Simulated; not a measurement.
# AuZn, r2SCAN: a self-consistent calculation at fixed positions

Program: an electronic-structure code (development build), plane waves with its own PAW datasets. The cell matches entry 9008805 of the Crystallography Open Database, at 0.978 times its volume per atom.

## Input

Lengths are in Å, energies in eV and positions fractional. Keys for the starting density, mixing and convergence are left out.

```yaml
crystal:
  lattice:
    - [3.16620527, 0.0, 0.0]
    - [0.0, 3.16620527, 0.0]
    - [0.0, 0.0, 3.16620527]
  atoms:
    - { symbol: Au, position: [0.0, 0.0, 0.0] }
    - { symbol: Zn, position: [0.5, 0.5, 0.5] }
kpoints:
  mp_grid: { grid: [6, 6, 6], shift: [0.0, 0.0, 0.0] }
magnetization:
  spin_polarized: false
scf:
  occupations: { method: fermi_dirac }
  lower_state_search: "off"
hamiltonian:
  pseudopotentials: { kind: paw }
  xc: r2scan
basis:
  ecutwfc: 500
```

## Result

- Free energy: -16489.5833 eV per cell, -8244.7917 eV per atom (its zero depends on the PAW datasets)
- Energy extrapolated to zero smearing: -16489.5699 eV per cell
- Valence electrons: 31
- k-points at the start of the run: 20
- Spin: not polarised

Electrons near each atom are the smooth valence density's integral over a sphere (radii in Å: Au 1.40, Zn 1.40). The spheres may overlap, only waves up to 11 Å⁻¹ are summed, and the values aren't ionic charges.

| Atom | Electrons |
|---|---|
| Au 1 | 17.93 |
| Zn 2 | 11.35 |

Long-wave Fourier components of the smooth valence density, as its integral over the cell times exp(-iG·r), in electrons:

| h k l | d, Å | Re | Im |
|---|---|---|---|
| 0 0 1 | 3.166 | 3.61 | 0.00 |
| 0 1 0 | 3.166 | 3.61 | 0.00 |
| 1 0 0 | 3.166 | 3.61 | 0.00 |
| 0 1 1 | 2.239 | 15.4 | 0.00 |
| 0 1 -1 | 2.239 | 15.4 | 0.00 |
| 1 0 1 | 2.239 | 15.4 | 0.00 |
| 1 0 -1 | 2.239 | 15.4 | 0.00 |
| 1 1 0 | 2.239 | 15.4 | 0.00 |
| 1 -1 0 | 2.239 | 15.4 | 0.00 |
| 1 1 1 | 1.828 | 0.04 | 0.00 |
| 1 1 -1 | 1.828 | 0.04 | 0.00 |
| 1 -1 1 | 1.828 | 0.04 | 0.00 |
| 1 -1 -1 | 1.828 | 0.04 | 0.00 |
| 0 0 2 | 1.583 | 9.54 | 0.00 |

This state isn't known to be the ground state.
